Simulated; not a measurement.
# CrSe, a composed functional: a self-consistent calculation at fixed positions

Program: an electronic-structure code (development build), plane waves with its own PAW datasets. The cell is a known structure type with other elements put in, at an estimated volume. It was generated, and needn't be a real material.

## Input

Lengths are in Å, energies in eV and positions fractional. Keys for the starting density, mixing and convergence are left out.

```yaml
crystal:
  lattice:
    - [0.0, 2.642891, 2.642891]
    - [2.642891, 0.0, 2.642891]
    - [2.642891, 2.642891, 0.0]
  atoms:
    - { symbol: Cr, position: [0.0, 0.0, 0.0], spin: 3.0 }
    - { symbol: Se, position: [0.5, 0.5, 0.5] }
kpoints:
  mp_grid: { grid: [4, 4, 4], shift: [0, 0, 0] }
magnetization:
  spin_polarized: true
scf:
  occupations: { method: methfessel_paxton, width: 0.2861 }
hamiltonian:
  pseudopotentials: { kind: paw }
  xc:
    exchange: pbe
    correlation: pbe
    exx: { coeff: 0.301, omega: 0.2 }
basis:
  ecutwfc: 420
```

## Result

The hybrid ran on the mesh above. Its free energy and density were then corrected to a 6×6×6 mesh, by adding the change that a PBE run showed between the two meshes.

- Free energy: -8849.0041 eV per cell, -4424.5020 eV per atom (its zero depends on the PAW datasets)
- Valence electrons: 30
- Spin: collinear
- Total spin moment of the cell: about 4.1 μB

Electrons near each atom are the smooth valence density's integral over a sphere (radii in Å: Cr 1.40, Se 1.40). The spheres may overlap, only waves up to 11 Å⁻¹ are summed, and the values aren't ionic charges. The spin moments are the program's own, from other spheres that don't overlap.

| Atom | Electrons | Spin moment, μB |
|---|---|---|
| Cr 1 | 13.09 | 3.74 |
| Se 2 | 15.30 | -0.14 |

Long-wave Fourier components of the smooth valence density, as the integral over the cell of the density times exp(-iG·r), in electrons:

| h k l | d, Å | Re | Im |
|---|---|---|---|
| 0 0 1 | 3.052 | -1.54 | 0.00 |
| 0 1 0 | 3.052 | -1.54 | 0.00 |
| 1 0 0 | 3.052 | -1.54 | 0.00 |
| 1 1 1 | 3.052 | -1.54 | 0.00 |
| 0 1 1 | 2.643 | 18.6 | 0.00 |
| 1 0 1 | 2.643 | 18.5 | 0.00 |
| 1 1 0 | 2.643 | 18.6 | 0.00 |
| 0 1 -1 | 1.869 | 13.4 | 0.00 |
| 1 0 -1 | 1.869 | 13.5 | 0.00 |
| 1 1 2 | 1.869 | 13.4 | 0.00 |
| 1 2 1 | 1.869 | 13.5 | 0.00 |
| 1 -1 0 | 1.869 | 13.4 | 0.00 |
| 2 1 1 | 1.869 | 13.4 | 0.00 |
| 0 1 2 | 1.594 | -0.94 | 0.00 |

This state isn't known to be the ground state. The atoms' spin moments are those before the correction to the finer mesh.
